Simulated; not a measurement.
# Ba2Mn2O6, PBE +U: a self-consistent calculation at fixed positions

Program: an electronic-structure code (development build), plane waves with its own PAW datasets. The cell is a known structure type with other elements put in, at an estimated volume. It was generated, and needn't be a real material.

## Input

Lengths are in Å, energies in eV and positions fractional. Keys for the starting density, mixing and convergence are left out.

```yaml
crystal:
  lattice:
    - [4.02693, 0.011392, 4.015478]
    - [0.011422, 4.015488, 0.0]
    - [4.004086, -0.011392, -4.015478]
  symmetry: { detect: false, time_reversal: true }
  atoms:
    - { symbol: Ba, position: [0.0, 0.0, 0.0] }
    - { symbol: Ba, position: [0.5, 0.0, 0.5] }
    - { symbol: Mn, position: [0.4845, 0.4845, 0.0], spin: 4.5 }
    - { symbol: Mn, position: [0.9845, 0.4845, 0.5], spin: -4.5 }
    - { symbol: O, position: [0.26305, 0.5086, 0.24555] }
    - { symbol: O, position: [0.76305, 0.5086, 0.74555] }
    - { symbol: O, position: [0.26305, 0.5086, 0.75445] }
    - { symbol: O, position: [0.76305, 0.5086, 0.25445] }
    - { symbol: O, position: [0.0086, 0.0175, 0.5] }
    - { symbol: O, position: [0.5086, 0.0175, 0.0] }
kpoints:
  mp_grid: { grid: [3, 5, 3], shift: [0.0, 0.0, 0.0] }
magnetization:
  spin_polarized: true
scf:
  occupations: { method: cold, width: 0.2966 }
hamiltonian:
  pseudopotentials: { kind: paw }
  xc: pbe
  hubbard:
    sites: [{ species: Mn, l: d, u_eff: 5.77 }]
    projectors: all-electron-ortho-atomic
basis:
  ecutwfc: 420
```

## Result

- Free energy: -23100.8726 eV per cell, -2310.0873 eV per atom (its zero depends on the PAW datasets)
- Energy extrapolated to zero smearing: -23100.9129 eV per cell
- Valence electrons: 86
- k-points at the start of the run: 23
- Spin: collinear
- Total spin moment of the cell: about -5.8 μB

Electrons near each atom are the smooth valence density's integral over a sphere (radii in Å: Ba 1.40, Mn 1.40, O 0.95). The spheres may overlap, only waves up to 11 Å⁻¹ are summed, and the values aren't ionic charges. The spin moments are the program's own, from other spheres that don't overlap.

| Atom | Electrons | Spin moment, μB |
|---|---|---|
| Ba 1 | 7.43 | -0.01 |
| Ba 2 | 7.43 | -0.01 |
| Mn 3 | 15.06 | -3.27 |
| Mn 4 | 15.06 | -3.27 |
| O 5 | 5.64 | 0.29 |
| O 6 | 5.64 | 0.29 |
| O 7 | 5.64 | 0.29 |
| O 8 | 5.64 | 0.29 |
| O 9 | 5.64 | 0.30 |
| O 10 | 5.64 | 0.30 |

Long-wave Fourier components of the smooth valence density, as the integral over the cell of the density times exp(-iG·r), in electrons:

| h k l | d, Å | Re | Im |
|---|---|---|---|
| 1 0 -1 | 4.016 | -23.1 | -2.32 |
| 1 0 1 | 4.016 | -23.1 | -2.32 |
| 0 1 0 | 4.016 | -23.1 | -2.32 |
| 2 0 0 | 2.843 | 17.0 | 5.79 |
| 1 1 -1 | 2.843 | 17.0 | 5.79 |
| 1 1 1 | 2.843 | 17.0 | 5.79 |
| 0 0 2 | 2.835 | 17.1 | 0.00 |
| 1 -1 1 | 2.835 | 17.1 | 0.00 |
| 1 -1 -1 | 2.835 | 17.1 | 0.00 |
| 2 1 0 | 2.325 | 8.46 | -9.75 |
| 0 1 -2 | 2.316 | 8.21 | -3.28 |
| 0 1 2 | 2.316 | 8.21 | -3.28 |
| 2 -1 0 | 2.316 | 8.21 | -3.28 |
| 2 0 -2 | 2.008 | 34.5 | 0.26 |

This state isn't known to be the ground state.
